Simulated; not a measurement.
# ZnO4C4H4, PBE: a self-consistent calculation at fixed positions

Program: an electronic-structure code (development build), plane waves with its own PAW datasets. The cell is strained, with displaced atoms. It was generated, and needn't be a real material.

## Input

Lengths are in Å, energies in eV and positions fractional. Keys for the starting density, mixing and convergence are left out.

```yaml
crystal:
  lattice:
    - [3.757374, 2.858042, -0.017795]
    - [3.860574, -2.988846, -0.005423]
    - [2.011913, -0.021975, -5.719372]
  atoms:
    - { symbol: Zn, position: [0.981277, 0.973851, 0.985969] }
    - { symbol: O, position: [0.790177, 0.17336, 0.770035] }
    - { symbol: O, position: [0.801349, 0.21175, 0.230675] }
    - { symbol: C, position: [0.395364, 0.395104, 0.603063] }
    - { symbol: C, position: [0.567882, 0.612914, 0.408975] }
    - { symbol: H, position: [0.206787, 0.52053, 0.676727] }
    - { symbol: H, position: [0.429211, 0.782805, 0.347056] }
    - { symbol: H, position: [0.292397, 0.29746, 0.51952] }
    - { symbol: H, position: [0.693787, 0.709531, 0.50545] }
    - { symbol: C, position: [0.528454, 0.203271, 0.752835] }
    - { symbol: C, position: [0.808483, 0.442276, 0.247976] }
    - { symbol: O, position: [0.434586, 0.020171, 0.899822] }
    - { symbol: O, position: [0.002646, 0.600409, 0.083978] }
kpoints:
  mp_grid: { grid: [4, 4, 3], shift: [0.0, 0.0, 0.0] }
magnetization:
  spin_polarized: false
scf:
  occupations: { method: fermi_dirac, width: 0.0769 }
  lower_state_search: "off"
hamiltonian:
  pseudopotentials: { kind: paw }
  xc: pbe
basis:
  ecutwfc: 420
```

## Result

- Free energy: -6651.6910 eV per cell, -511.6685 eV per atom (its zero depends on the PAW datasets)
- Energy extrapolated to zero smearing: -6651.6910 eV per cell
- Valence electrons: 56
- k-points at the start of the run: 26
- Spin: not polarised

Electrons near each atom are the smooth valence density's integral over a sphere (radii in Å: Zn 1.40, O 0.95, C 1.06, H 0.66). The spheres may overlap, only waves up to 11 Å⁻¹ are summed, and the values aren't ionic charges.

| Atom | Electrons |
|---|---|
| Zn 1 | 12.58 |
| O 2 | 6.17 |
| O 3 | 6.12 |
| C 4 | 5.20 |
| C 5 | 4.68 |
| H 6 | 0.97 |
| H 7 | 1.03 |
| H 8 | 0.92 |
| H 9 | 0.77 |
| C 10 | 6.59 |
| C 11 | 5.63 |
| O 12 | 6.16 |
| O 13 | 5.91 |

Long-wave Fourier components of the smooth valence density, as its integral over the cell times exp(-iG·r), in electrons:

| h k l | d, Å | Re | Im |
|---|---|---|---|
| 0 0 1 | 5.713 | 13.1 | 1.87 |
| 0 1 0 | 4.609 | 6.59 | -8.66 |
| 1 0 0 | 4.457 | 5.06 | 10.5 |
| 0 1 1 | 4.028 | 20.7 | 11.1 |
| 1 0 1 | 3.941 | 20.4 | -6.10 |
| 1 1 1 | 3.635 | -6.35 | 3.25 |
| 1 1 0 | 3.588 | 10.2 | 5.01 |
| 0 1 -1 | 3.266 | 8.24 | -6.55 |
| 1 0 -1 | 3.201 | 9.24 | 8.00 |
| 1 -1 0 | 2.922 | -3.07 | -1.29 |
| 0 0 2 | 2.857 | 1.38 | 1.60 |
| 1 1 2 | 2.722 | 3.81 | 3.09 |
| 0 1 2 | 2.697 | 3.69 | 21.6 |
| 1 0 2 | 2.675 | 4.78 | -15.6 |

This state isn't known to be the ground state.
